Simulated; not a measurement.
# La2Br4, a composed functional: a self-consistent calculation at fixed positions

Program: an electronic-structure code (development build), plane waves with its own PAW datasets. The cell is strained, with displaced atoms. It was generated, and needn't be a real material.

## Input

Lengths are in Å, energies in eV and positions fractional. Keys for the starting density, mixing and convergence are left out.

```yaml
crystal:
  lattice:
    - [2.039413, 3.536883, 0.003361]
    - [-2.044414, 3.539771, 0.007154]
    - [-0.012862, 0.020588, 13.796714]
  atoms:
    - { symbol: La, position: [0.067437, 0.920266, 0.223912] }
    - { symbol: La, position: [0.082176, 0.016364, 0.740981] }
    - { symbol: Br, position: [0.406129, 0.287169, 0.392026] }
    - { symbol: Br, position: [0.587311, 0.694323, 0.90254] }
    - { symbol: Br, position: [0.396068, 0.251284, 0.111731] }
    - { symbol: Br, position: [0.517231, 0.759652, 0.598676] }
kpoints:
  mp_grid: { grid: [5, 5, 2], shift: [0.0, 0.0, 0.5] }
magnetization:
  spin_polarized: false
scf:
  occupations: { method: fermi_dirac }
  lower_state_search: "off"
hamiltonian:
  pseudopotentials: { kind: paw }
  xc: { exchange: { b88: 0.18, slater: 0.82 }, correlation: lda }
basis:
  ecutwfc: 420
```

## Result

- Free energy: -23132.4558 eV per cell, -3855.4093 eV per atom (its zero depends on the PAW datasets)
- Energy extrapolated to zero smearing: -23132.3619 eV per cell
- Valence electrons: 50
- k-points at the start of the run: 25
- Spin: not polarised

Electrons near each atom are the smooth valence density's integral over a sphere (radii in Å: La 1.40, Br 1.40). The spheres may overlap, only waves up to 11 Å⁻¹ are summed, and the values aren't ionic charges.

| Atom | Electrons |
|---|---|
| La 1 | 8.26 |
| La 2 | 8.30 |
| Br 3 | 6.02 |
| Br 4 | 6.07 |
| Br 5 | 6.22 |
| Br 6 | 6.19 |

Long-wave Fourier components of the smooth valence density, as its integral over the cell times exp(-iG·r), in electrons:

| h k l | d, Å | Re | Im |
|---|---|---|---|
| 0 0 1 | 13.797 | 1.01 | -0.68 |
| 0 0 2 | 6.898 | -10.7 | -3.72 |
| 0 0 3 | 4.599 | -2.24 | 0.12 |
| 0 1 0 | 3.539 | 7.54 | 1.81 |
| 1 1 0 | 3.538 | 4.33 | -3.42 |
| 1 0 0 | 3.535 | -3.86 | -6.71 |
| 0 0 4 | 3.449 | -3.55 | 4.81 |
| 0 1 1 | 3.431 | -5.81 | 0.84 |
| 1 1 1 | 3.430 | 11.0 | 0.36 |
| 0 1 -1 | 3.426 | 5.54 | -0.35 |
| 1 1 -1 | 3.425 | -11.4 | -0.79 |
| 1 0 -1 | 3.424 | 4.37 | 1.25 |
| 1 0 1 | 3.424 | -2.33 | 0.62 |
| 0 1 2 | 3.153 | -7.60 | -4.31 |

This state isn't known to be the ground state.
